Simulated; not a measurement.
# TbIrO6Ba2, PBE: a self-consistent calculation at fixed positions

Program: an electronic-structure code (development build), plane waves with its own PAW datasets. The cell matches entry 1529057 of the Crystallography Open Database, at 1.022 times its volume per atom.

## Input

Lengths are in Å, energies in eV and positions fractional. Keys for the starting density, mixing and convergence are left out.

```yaml
crystal:
  lattice:
    - [0.0, 4.22346961, 4.22346961]
    - [4.22346961, 0.0, 4.22346961]
    - [4.22346961, 4.22346961, 0.0]
  atoms:
    - { symbol: Tb, position: [0.5, 0.5, 0.5], spin: 2.0 }
    - { symbol: Ir, position: [0.0, 0.0, 0.0], spin: 0.48 }
    - { symbol: O, position: [0.765, 0.235, 0.235] }
    - { symbol: O, position: [0.235, 0.765, 0.235] }
    - { symbol: O, position: [0.235, 0.765, 0.765] }
    - { symbol: O, position: [0.765, 0.235, 0.765] }
    - { symbol: O, position: [0.235, 0.235, 0.765] }
    - { symbol: O, position: [0.765, 0.765, 0.235] }
    - { symbol: Ba, position: [0.25, 0.25, 0.25] }
    - { symbol: Ba, position: [0.75, 0.75, 0.75] }
kpoints:
  mp_grid: { grid: [4, 4, 4], shift: [0.0, 0.0, 0.0] }
magnetization:
  spin_polarized: true
scf:
  occupations: { method: fermi_dirac }
hamiltonian:
  pseudopotentials: { kind: paw }
  xc: pbe
basis:
  ecutwfc: 420
```

## Result

- Free energy: -37191.7514 eV per cell, -3719.1751 eV per atom (its zero depends on the PAW datasets)
- Energy extrapolated to zero smearing: -37191.6281 eV per cell
- Valence electrons: 92
- k-points at the start of the run: 8
- Spin: collinear
- Total spin moment of the cell: about 5.4 μB

Electrons near each atom are the smooth valence density's integral over a sphere (radii in Å: Tb 1.40, Ir 1.40, O 0.95, Ba 1.40). The spheres may overlap, only waves up to 11 Å⁻¹ are summed, and the values aren't ionic charges. The spin moments are the program's own, from other spheres that don't overlap.

| Atom | Electrons | Spin moment, μB |
|---|---|---|
| Tb 1 | 16.96 | 5.99 |
| Ir 2 | 16.53 | -0.39 |
| O 3 | 5.67 | -0.02 |
| O 4 | 5.67 | -0.02 |
| O 5 | 5.67 | -0.02 |
| O 6 | 5.67 | -0.02 |
| O 7 | 5.67 | -0.02 |
| O 8 | 5.67 | -0.02 |
| Ba 9 | 7.36 | 0.00 |
| Ba 10 | 7.36 | 0.00 |

Long-wave Fourier components of the smooth valence density, as its integral over the cell times exp(-iG·r), in electrons:

| h k l | d, Å | Re | Im |
|---|---|---|---|
| 0 0 1 | 4.877 | 1.35 | 0.00 |
| 0 1 0 | 4.877 | 1.35 | 0.00 |
| 1 0 0 | 4.877 | 1.35 | 0.00 |
| 1 1 1 | 4.877 | 1.35 | 0.00 |
| 0 1 1 | 4.223 | 26.3 | 0.00 |
| 1 0 1 | 4.223 | 26.3 | 0.00 |
| 1 1 0 | 4.223 | 26.3 | 0.00 |
| 0 1 -1 | 2.986 | 19.2 | 0.00 |
| 1 0 -1 | 2.986 | 19.2 | 0.00 |
| 1 1 2 | 2.986 | 19.2 | 0.00 |
| 1 -1 0 | 2.986 | 19.2 | 0.00 |
| 1 2 1 | 2.986 | 19.2 | 0.00 |
| 2 1 1 | 2.986 | 19.2 | 0.00 |
| 0 1 2 | 2.547 | -2.53 | 0.00 |

This state isn't known to be the ground state. An open f shell has many self-consistent states, and a run often ends in a higher one.
